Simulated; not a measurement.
# CoCd2Tm, r2SCAN: a self-consistent calculation at fixed positions

Program: an electronic-structure code (development build), plane waves with its own PAW datasets. The cell is a known structure type with other elements put in, then strained and with its atoms displaced. It was generated, and needn't be a real material.

## Input

Lengths are in Å, energies in eV and positions fractional. Keys for the starting density, mixing and convergence are left out.

```yaml
crystal:
  lattice:
    - [0.071113, 3.140497, 3.047103]
    - [3.238937, 0.021477, 3.096739]
    - [3.229712, 3.180909, 0.030702]
  atoms:
    - { symbol: Co, position: [0.005809, 0.995699, 0.00305] }
    - { symbol: Cd, position: [0.232582, 0.254539, 0.264552] }
    - { symbol: Cd, position: [0.732779, 0.766044, 0.750482] }
    - { symbol: Tm, position: [0.51015, 0.494643, 0.498186] }
kpoints:
  mp_grid: { grid: [5, 5, 5], shift: [0.0, 0.5, 0.0] }
magnetization:
  spin_polarized: false
scf:
  occupations: { method: fermi_dirac }
  lower_state_search: standard
hamiltonian:
  pseudopotentials: { kind: paw }
  xc: r2scan
basis:
  ecutwfc: 500
```

## Result

- Free energy: -34587.5739 eV per cell, -8646.8935 eV per atom (its zero depends on the PAW datasets)
- Energy extrapolated to zero smearing: -34587.3840 eV per cell
- Valence electrons: 80
- k-points at the start of the run: 63
- Spin: not polarised

Electrons near each atom are the smooth valence density's integral over a sphere (radii in Å: Co 1.39, Cd 1.40, Tm 1.40). The spheres may overlap, only waves up to 11 Å⁻¹ are summed, and the values aren't ionic charges.

| Atom | Electrons |
|---|---|
| Co 1 | 16.78 |
| Cd 2 | 19.21 |
| Cd 3 | 19.22 |
| Tm 4 | 21.38 |

Long-wave Fourier components of the smooth valence density, as its integral over the cell times exp(-iG·r), in electrons:

| h k l | d, Å | Re | Im |
|---|---|---|---|
| 1 1 1 | 3.664 | -3.43 | -0.07 |
| 0 1 0 | 3.633 | -2.53 | -0.28 |
| 0 0 1 | 3.617 | -4.95 | -0.40 |
| 1 0 0 | 3.557 | -3.51 | 0.60 |
| 0 1 1 | 3.197 | 1.53 | 3.99 |
| 1 0 1 | 3.150 | 1.44 | -3.30 |
| 1 1 0 | 3.056 | 1.51 | -1.81 |
| 1 1 2 | 2.266 | 44.6 | -1.66 |
| 1 2 1 | 2.238 | 44.2 | -1.24 |
| 1 -1 0 | 2.222 | 43.5 | 1.68 |
| 0 1 -1 | 2.200 | 43.5 | 0.40 |
| 2 1 1 | 2.186 | 43.1 | 0.44 |
| 1 0 -1 | 2.181 | 42.9 | 2.04 |
| 1 2 2 | 1.941 | -2.24 | -0.46 |

This state isn't known to be the ground state.
